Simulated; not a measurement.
# AuTmSn, PBE0: a self-consistent calculation at fixed positions

Program: an electronic-structure code (development build), plane waves with its own PAW datasets. The cell matches entry 1510303 of the Crystallography Open Database, at 1.040 times its volume per atom.

## Input

Lengths are in Å, energies in eV and positions fractional. Keys for the starting density, mixing and convergence are left out.

```yaml
crystal:
  lattice:
    - [0.0, 3.338642, 3.338642]
    - [3.338642, 0.0, 3.338642]
    - [3.338642, 3.338642, 0.0]
  atoms:
    - { symbol: Au, position: [0.25, 0.25, 0.25] }
    - { symbol: Tm, position: [0.5, 0.5, 0.5] }
    - { symbol: Sn, position: [0.0, 0.0, 0.0] }
kpoints:
  mp_grid: { grid: [3, 3, 3], shift: [0, 0, 0] }
magnetization:
  spin_polarized: false
scf:
  occupations: { method: fermi_dirac, width: 0.078 }
hamiltonian:
  pseudopotentials: { kind: paw }
  xc: pbe0
basis:
  ecutwfc: 420
```

## Result

The hybrid ran on the mesh above. Its free energy and density were then corrected to a 5×5×5 mesh, by adding the change that a PBE run showed between the two meshes.

- Free energy: -32086.1186 eV per cell, -10695.3729 eV per atom (its zero depends on the PAW datasets)
- Valence electrons: 56
- Spin: not polarised

Electrons near each atom are the smooth valence density's integral over a sphere (radii in Å: Au 1.40, Tm 1.40, Sn 1.40). The spheres may overlap, only waves up to 11 Å⁻¹ are summed, and the values aren't ionic charges.

| Atom | Electrons |
|---|---|
| Au 1 | 18.05 |
| Tm 2 | 20.75 |
| Sn 3 | 12.31 |

Long-wave Fourier components of the smooth valence density, as its integral over the cell times exp(-iG·r), in electrons:

| h k l | d, Å | Re | Im |
|---|---|---|---|
| 0 1 0 | 3.855 | -7.86 | -14.1 |
| 1 0 0 | 3.855 | -7.86 | -14.1 |
| 0 0 1 | 3.855 | -7.86 | -14.1 |
| 1 1 1 | 3.855 | -7.85 | 14.1 |
| 1 1 0 | 3.339 | 12.7 | 0.01 |
| 0 1 1 | 3.339 | 12.7 | 0.01 |
| 1 0 1 | 3.339 | 12.7 | 0.01 |
| 1 -1 0 | 2.361 | 28.7 | 0.00 |
| 0 1 -1 | 2.361 | 28.7 | 0.00 |
| 1 0 -1 | 2.361 | 28.7 | 0.00 |
| 1 2 1 | 2.361 | 28.7 | 0.01 |
| 2 1 1 | 2.361 | 28.7 | 0.01 |
| 1 1 2 | 2.361 | 28.7 | 0.01 |
| 0 2 1 | 2.013 | -6.41 | 6.98 |

A later search on this cell and these settings reached a state 151 meV per atom lower, so the state above isn't the ground state.
